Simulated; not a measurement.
# GeCo2Fe, BLYP with spin-orbit coupling: a self-consistent calculation at fixed positions

Program: an electronic-structure code (development build), plane waves with its own PAW datasets. The cell is a known structure type with other elements put in, at an estimated volume. It was generated, and needn't be a real material.

## Input

Lengths are in Å, energies in eV and positions fractional. Keys for the starting density, mixing and convergence are left out.

```yaml
crystal:
  lattice:
    - [0.0, 2.892637, 2.892637]
    - [2.892637, 0.0, 2.892637]
    - [2.892637, 2.892637, 0.0]
  atoms:
    - { symbol: Ge, position: [0.5, 0.5, 0.5] }
    - { symbol: Co, position: [0.25, 0.25, 0.25] }
    - { symbol: Co, position: [0.75, 0.75, 0.75] }
    - { symbol: Fe, position: [0.0, 0.0, 0.0] }
kpoints:
  mp_grid: { grid: [5, 5, 5], shift: [0.0, 0.0, 0.0] }
magnetization:
  noncollinear: true
  spin_orbit: true
scf:
  occupations: { method: fermi_dirac }
hamiltonian:
  pseudopotentials: { kind: paw_fr }
  xc: blyp
basis:
  ecutwfc: 420
```

## Result

- Free energy: -19061.6720 eV per cell, -4765.4180 eV per atom (its zero depends on the PAW datasets)
- Energy extrapolated to zero smearing: -19061.4730 eV per cell
- Valence electrons: 64
- k-points at the start of the run: 10
- Spin: spinor wavefunctions, with every site's spin moment under 0.01 μB

Electrons near each atom are the smooth valence density's integral over a sphere (radii in Å: Ge 1.40, Co 1.39, Fe 1.40). The spheres may overlap, only waves up to 11 Å⁻¹ are summed, and the values aren't ionic charges.

| Atom | Electrons |
|---|---|
| Ge 1 | 13.18 |
| Co 2 | 16.79 |
| Co 3 | 16.79 |
| Fe 4 | 15.72 |

Long-wave Fourier components of the smooth valence density, as its integral over the cell times exp(-iG·r), in electrons:

| h k l | d, Å | Re | Im |
|---|---|---|---|
| 0 0 1 | 3.340 | 1.91 | 0.00 |
| 0 1 0 | 3.340 | 1.91 | 0.00 |
| 1 0 0 | 3.340 | 1.91 | 0.00 |
| 1 1 1 | 3.340 | 1.91 | 0.00 |
| 0 1 1 | 2.893 | -4.10 | 0.00 |
| 1 0 1 | 2.893 | -4.10 | 0.00 |
| 1 1 0 | 2.893 | -4.10 | 0.00 |
| 1 2 1 | 2.045 | 35.5 | 0.00 |
| 2 1 1 | 2.045 | 35.5 | 0.00 |
| 0 1 -1 | 2.045 | 35.5 | 0.00 |
| 1 0 -1 | 2.045 | 35.5 | 0.00 |
| 1 1 2 | 2.045 | 35.5 | 0.00 |
| 1 -1 0 | 2.045 | 35.5 | 0.00 |
| 0 1 2 | 1.744 | 0.77 | 0.00 |

A later search on this cell and these settings reached a state 294 meV per atom lower, so the state above isn't the ground state.
